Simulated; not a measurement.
# EuSSmH2, r2SCAN: a self-consistent calculation at fixed positions

Program: an electronic-structure code (development build), plane waves with its own PAW datasets. The cell is a stack of two films. It was generated, and needn't be a real material.

## Input

Lengths are in Å, energies in eV and positions fractional. Keys for the starting density, mixing and convergence are left out.

```yaml
crystal:
  lattice:
    - [3.924622, 0.040202, 0.012346]
    - [1.927495, -3.399016, 0.007146]
    - [0.021438, -0.001951, 6.798854]
  atoms:
    - { symbol: Eu, position: [0.730386, 0.617687, 0.140312] }
    - { symbol: S, position: [0.396048, 0.28904, 0.41586] }
    - { symbol: Sm, position: [0.849711, 0.225737, 0.793851] }
    - { symbol: H, position: [0.177543, 0.554796, 0.889421] }
    - { symbol: H, position: [0.523742, 0.882964, 0.690373] }
kpoints:
  mp_grid: { grid: [5, 5, 3], shift: [0.0, 0.0, 0.0] }
magnetization:
  spin_polarized: false
scf:
  occupations: { method: fermi_dirac, width: 0.0288 }
  lower_state_search: standard
hamiltonian:
  pseudopotentials: { kind: paw }
  xc: r2scan
basis:
  ecutwfc: 500
```

## Result

- Free energy: -17967.4030 eV per cell, -3593.4806 eV per atom (its zero depends on the PAW datasets)
- Energy extrapolated to zero smearing: -17967.3925 eV per cell
- Valence electrons: 41
- k-points at the start of the run: 38
- Spin: not polarised

Electrons near each atom are the smooth valence density's integral over a sphere (radii in Å: Eu 1.40, S 1.32, Sm 1.40, H 0.66). The spheres may overlap, only waves up to 11 Å⁻¹ are summed, and the values aren't ionic charges.

| Atom | Electrons |
|---|---|
| Eu 1 | 14.80 |
| S 2 | 5.27 |
| Sm 3 | 13.77 |
| H 4 | 0.67 |
| H 5 | 0.64 |

Long-wave Fourier components of the smooth valence density, as its integral over the cell times exp(-iG·r), in electrons:

| h k l | d, Å | Re | Im |
|---|---|---|---|
| 0 0 1 | 6.799 | 9.04 | 0.74 |
| 1 0 0 | 3.434 | 1.38 | 16.0 |
| 0 1 0 | 3.419 | -7.43 | -4.73 |
| 0 0 2 | 3.399 | -9.08 | -2.06 |
| 1 1 0 | 3.374 | 0.40 | -9.81 |
| 1 0 1 | 3.071 | 3.18 | 15.6 |
| 1 0 -1 | 3.059 | 3.10 | 2.59 |
| 0 1 1 | 3.055 | 6.95 | 11.3 |
| 0 1 -1 | 3.053 | -15.8 | -3.18 |
| 1 1 1 | 3.029 | -1.37 | 4.03 |
| 1 1 -1 | 3.015 | 0.64 | -19.1 |
| 1 0 2 | 2.422 | 2.88 | -4.12 |
| 0 1 2 | 2.411 | 9.52 | 8.72 |
| 0 1 -2 | 2.410 | -10.5 | -1.23 |

This state isn't known to be the ground state.
